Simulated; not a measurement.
# Tl3Y3Mg3, r2SCAN: a self-consistent calculation at fixed positions

Program: an electronic-structure code (development build), plane waves with its own PAW datasets. The cell matches entry 7222790 of the Crystallography Open Database, at 1.047 times its volume per atom.

## Input

Lengths are in Å, energies in eV and positions fractional. Keys for the starting density, mixing and convergence are left out.

```yaml
crystal:
  lattice:
    - [3.810063, 6.599223, 0.0]
    - [-3.810063, 6.599223, 0.0]
    - [0.0, 0.0, 4.669041]
  atoms:
    - { symbol: Tl, position: [0.3333, 0.3334, 0.5] }
    - { symbol: Tl, position: [0.6667, 0.6666, 0.5] }
    - { symbol: "Y", position: [0.5712, 0.4288, 0.0] }
    - { symbol: "Y", position: [0.4288, 0.0, 0.0] }
    - { symbol: "Y", position: [0.0, 0.5712, 0.0] }
    - { symbol: Tl, position: [0.0, 0.0, 0.0] }
    - { symbol: Mg, position: [0.2442, 0.7558, 0.5] }
    - { symbol: Mg, position: [0.7558, 0.0, 0.5] }
    - { symbol: Mg, position: [0.0, 0.2442, 0.5] }
kpoints:
  mp_grid: { grid: [3, 3, 4], shift: [0.0, 0.0, 0.5] }
magnetization:
  spin_polarized: false
scf:
  occupations: { method: gaussian, width: 0.0127 }
  lower_state_search: "off"
hamiltonian:
  pseudopotentials: { kind: paw }
  xc: r2scan
basis:
  ecutwfc: 500
```

## Result

- Free energy: -51738.2987 eV per cell, -5748.6999 eV per atom (its zero depends on the PAW datasets)
- Energy extrapolated to zero smearing: -51738.2987 eV per cell
- Valence electrons: 102
- k-points at the start of the run: 8
- Spin: not polarised

Electrons near each atom are the smooth valence density's integral over a sphere (radii in Å: Tl 1.40, Y 1.40, Mg 1.40). The spheres may overlap, only waves up to 11 Å⁻¹ are summed, and the values aren't ionic charges.

| Atom | Electrons |
|---|---|
| Tl 1 | 11.52 |
| Tl 2 | 11.52 |
| Y 3 | 8.72 |
| Y 4 | 8.72 |
| Y 5 | 8.72 |
| Tl 6 | 11.48 |
| Mg 7 | 8.91 |
| Mg 8 | 8.91 |
| Mg 9 | 8.91 |

Long-wave Fourier components of the smooth valence density, as its integral over the cell times exp(-iG·r), in electrons:

| h k l | d, Å | Re | Im |
|---|---|---|---|
| 1 0 0 | 6.599 | 2.39 | 0.00 |
| 1 1 0 | 6.599 | 2.39 | 0.00 |
| 0 1 0 | 6.599 | 2.38 | 0.00 |
| 0 0 1 | 4.669 | -12.1 | 0.00 |
| 1 0 1 | 3.812 | 3.70 | 0.00 |
| 1 0 -1 | 3.812 | 3.70 | 0.00 |
| 1 1 1 | 3.812 | 3.70 | 0.00 |
| 1 1 -1 | 3.812 | 3.70 | 0.00 |
| 0 1 1 | 3.812 | 3.71 | 0.00 |
| 0 1 -1 | 3.812 | 3.71 | 0.00 |
| 2 1 0 | 3.810 | 11.2 | -4.27 |
| 1 2 0 | 3.810 | 11.2 | 4.27 |
| 1 -1 0 | 3.810 | 11.2 | 4.27 |
| 2 0 0 | 3.300 | 5.45 | 0.00 |

This state isn't known to be the ground state.
